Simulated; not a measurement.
# Ba4OSb2, PBE: a self-consistent calculation at fixed positions

Program: an electronic-structure code (development build), plane waves with its own PAW datasets. The cell is strained, with displaced atoms. It was generated, and needn't be a real material.

## Input

Lengths are in Å, energies in eV and positions fractional. Keys for the starting density, mixing and convergence are left out.

```yaml
crystal:
  lattice:
    - [-0.013446, 5.078726, 0.004049]
    - [5.053562, -0.013446, -0.004708]
    - [2.528315, 2.525538, -8.862034]
  atoms:
    - { symbol: Ba, position: [0.325721, 0.333072, 0.345754] }
    - { symbol: Ba, position: [0.707348, 0.707502, 0.654507] }
    - { symbol: O, position: [0.506693, 0.516391, 0.001041] }
    - { symbol: Sb, position: [0.149315, 0.153275, 0.706926] }
    - { symbol: Sb, position: [0.867264, 0.873067, 0.265768] }
    - { symbol: Ba, position: [0.492132, 0.977718, 0.99931] }
    - { symbol: Ba, position: [0.005895, 0.537613, 0.996984] }
kpoints:
  mp_grid: { grid: [4, 4, 2], shift: [0.0, 0.5, 0.0] }
magnetization:
  spin_polarized: false
scf:
  occupations: { method: fermi_dirac }
  lower_state_search: "off"
hamiltonian:
  pseudopotentials: { kind: paw }
  xc: pbe
basis:
  ecutwfc: 420
```

## Result

- Free energy: -37342.0337 eV per cell, -5334.5762 eV per atom (its zero depends on the PAW datasets)
- Energy extrapolated to zero smearing: -37342.0327 eV per cell
- Valence electrons: 76
- k-points at the start of the run: 16
- Spin: not polarised

Electrons near each atom are the smooth valence density's integral over a sphere (radii in Å: Ba 1.40, O 0.95, Sb 1.40). The spheres may overlap, only waves up to 11 Å⁻¹ are summed, and the values aren't ionic charges.

| Atom | Electrons |
|---|---|
| Ba 1 | 7.38 |
| Ba 2 | 7.36 |
| O 3 | 5.66 |
| Sb 4 | 13.24 |
| Sb 5 | 13.24 |
| Ba 6 | 7.52 |
| Ba 7 | 7.49 |

Long-wave Fourier components of the smooth valence density, as its integral over the cell times exp(-iG·r), in electrons:

| h k l | d, Å | Re | Im |
|---|---|---|---|
| 0 0 1 | 8.862 | 8.27 | -0.28 |
| 1 0 0 | 4.884 | 5.31 | -0.66 |
| 1 0 1 | 4.880 | 3.15 | 1.10 |
| 0 1 1 | 4.862 | 3.41 | 3.84 |
| 0 1 0 | 4.857 | 5.27 | 2.27 |
| 0 0 2 | 4.431 | -8.50 | -3.52 |
| 1 0 -1 | 3.854 | -14.4 | 1.28 |
| 1 0 2 | 3.848 | -14.0 | -3.28 |
| 0 1 2 | 3.844 | -14.0 | -0.60 |
| 0 1 -1 | 3.837 | -14.0 | 4.37 |
| 1 -1 0 | 3.592 | 25.6 | 0.65 |
| 1 1 1 | 3.573 | 25.2 | -3.49 |
| 1 -1 -1 | 3.332 | -11.7 | 0.06 |
| 1 -1 1 | 3.326 | -11.1 | -0.80 |

This state isn't known to be the ground state.
